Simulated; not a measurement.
# NS2Cl6Sb, a composed functional: a self-consistent calculation at fixed positions

Program: an electronic-structure code (development build), plane waves with its own PAW datasets. The cell is strained, with displaced atoms. It was generated, and needn't be a real material.

## Input

Lengths are in Å, energies in eV and positions fractional. Keys for the starting density, mixing and convergence are left out.

```yaml
crystal:
  lattice:
    - [0.012346, 0.102536, 6.88862]
    - [4.697982, -3.909749, 3.394591]
    - [4.554919, 3.75735, -3.378353]
  atoms:
    - { symbol: "N", position: [0.003536, 0.506105, 0.517233] }
    - { symbol: S, position: [0.186807, 0.315129, 0.663111] }
    - { symbol: S, position: [0.8162, 0.680977, 0.318538] }
    - { symbol: Cl, position: [0.302571, 0.698253, 0.292393] }
    - { symbol: Cl, position: [0.707389, 0.295308, 0.702476] }
    - { symbol: Sb, position: [0.998743, 0.998626, 0.00119] }
    - { symbol: Cl, position: [0.249415, 0.176786, 0.185471] }
    - { symbol: Cl, position: [0.244098, 0.834146, 0.823617] }
    - { symbol: Cl, position: [0.77365, 0.173784, 0.190865] }
    - { symbol: Cl, position: [0.750675, 0.822578, 0.813884] }
kpoints:
  mp_grid: { grid: [2, 2, 2], shift: [0, 0, 0] }
magnetization:
  spin_polarized: false
scf:
  occupations: { method: fermi_dirac, width: 0.1052 }
hamiltonian:
  pseudopotentials: { kind: paw }
  xc: { preset: r2scan0, exx: 0.158 }
basis:
  ecutwfc: 500
```

## Result

The hybrid ran on the mesh above. Its free energy and density were then corrected to a 4×3×3 mesh, by adding the change that an r2SCAN run showed between the two meshes.

- Free energy: -15198.4999 eV per cell, -1519.8500 eV per atom (its zero depends on the PAW datasets)
- Valence electrons: 74
- k-points at the start of the run: 8
- Spin: not polarised

Electrons near each atom are the smooth valence density's integral over a sphere (radii in Å: N 1.02, S 1.32, Cl 1.28, Sb 1.40). The spheres may overlap, only waves up to 11 Å⁻¹ are summed, and the values aren't ionic charges.

| Atom | Electrons |
|---|---|
| N 1 | 5.82 |
| S 2 | 6.43 |
| S 3 | 6.03 |
| Cl 4 | 6.28 |
| Cl 5 | 6.27 |
| Sb 6 | 13.34 |
| Cl 7 | 6.24 |
| Cl 8 | 6.26 |
| Cl 9 | 6.27 |
| Cl 10 | 6.24 |

Long-wave Fourier components of the smooth valence density, as its integral over the cell times exp(-iG·r), in electrons:

| h k l | d, Å | Re | Im |
|---|---|---|---|
| 0 1 0 | 6.047 | 11.7 | 0.07 |
| 0 0 1 | 5.851 | 9.81 | -0.20 |
| 1 1 0 | 5.535 | 10.5 | -0.55 |
| 1 0 -1 | 5.512 | 10.9 | -0.08 |
| 1 0 0 | 5.230 | 17.5 | 0.02 |
| 1 1 -1 | 5.077 | 17.8 | 0.24 |
| 0 1 1 | 4.625 | 20.5 | 0.73 |
| 0 1 -1 | 3.882 | 20.4 | 0.71 |
| 1 -1 -1 | 3.498 | 11.9 | 0.37 |
| 1 2 0 | 3.462 | 13.1 | -0.79 |
| 2 1 -1 | 3.443 | 10.7 | 0.31 |
| 1 1 1 | 3.432 | 13.3 | -1.10 |
| 1 0 -2 | 3.377 | 13.3 | 0.35 |
| 1 -1 0 | 3.241 | 3.48 | 0.38 |

This state isn't known to be the ground state.
